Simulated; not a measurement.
# BCON2, a composed functional: a self-consistent calculation at fixed positions

Program: an electronic-structure code (development build), plane waves with its own PAW datasets. The system is an isolated atom, molecule or cluster in a periodic box.

## Input

Lengths are in Å, energies in eV and positions fractional. Keys for the starting density, mixing and convergence are left out.

```yaml
crystal:
  lattice:
    - [10.527448, 0.0, 0.0]
    - [0.0, 11.560273, 0.0]
    - [0.0, 0.0, 9.093253]
  atoms:
    - { symbol: B, position: [0.509236112, 0.433583492, 0.523757844] }
    - { symbol: C, position: [0.553573813, 0.554483293, 0.490918364] }
    - { symbol: O, position: [0.588428273, 0.641970959, 0.455163137] }
    - { symbol: "N", position: [0.393154487, 0.413520756, 0.522486638] }
    - { symbol: "N", position: [0.606845513, 0.358029041, 0.544836863] }
kpoints:
  mp_grid: { grid: [1, 1, 1], shift: [0, 0, 0] }
magnetization:
  spin_polarized: true
scf:
  occupations: { method: fermi_dirac, width: 0.0196 }
hamiltonian:
  pseudopotentials: { kind: paw }
  xc:
    exchange: pbe
    correlation: pbe
    exx: { coeff: 0.117, omega: 0.291 }
basis:
  ecutwfc: 420
```

## Result

- Free energy: -1733.7993 eV per cell, -346.7599 eV per atom (its zero depends on the PAW datasets)
- Valence electrons: 23
- k-points at the start of the run: 1
- Spin: collinear
- Total spin moment of the cell: about 3.0 μB

Electrons near each atom are the smooth valence density's integral over a sphere (radii in Å: B 1.15, C 1.06, O 0.95, N 1.02). The spheres may overlap, only waves up to 11 Å⁻¹ are summed, and the values aren't ionic charges. The spin moments are the program's own, from other spheres that don't overlap.

| Atom | Electrons | Spin moment, μB |
|---|---|---|
| B 1 | 5.28 | -0.03 |
| C 2 | 5.05 | 0.02 |
| O 3 | 6.00 | -0.01 |
| N 4 | 4.84 | 0.54 |
| N 5 | 4.65 | 0.78 |

Long-wave Fourier components of the smooth valence density, as its integral over the cell times exp(-iG·r), in electrons:

| h k l | d, Å | Re | Im |
|---|---|---|---|
| 0 1 0 | 11.560 | -17.0 | -1.90 |
| 1 0 0 | 10.527 | -18.7 | 4.36 |
| 0 0 1 | 9.093 | -21.3 | 0.65 |
| 1 1 0 | 7.784 | 12.1 | -1.25 |
| 1 -1 0 | 7.784 | 15.8 | -3.37 |
| 0 1 1 | 7.147 | 18.6 | 1.12 |
| 0 1 -1 | 7.147 | 12.9 | 2.30 |
| 1 0 1 | 6.881 | 17.8 | -4.36 |
| 1 0 -1 | 6.881 | 16.9 | -3.56 |
| 1 1 1 | 5.913 | -13.8 | 2.64 |
| 1 1 -1 | 5.913 | -8.49 | -0.34 |
| 1 -1 1 | 5.913 | -12.9 | 2.34 |
| 1 -1 -1 | 5.913 | -16.6 | 3.73 |
| 0 2 0 | 5.780 | 3.97 | 2.97 |

This state isn't known to be the ground state.
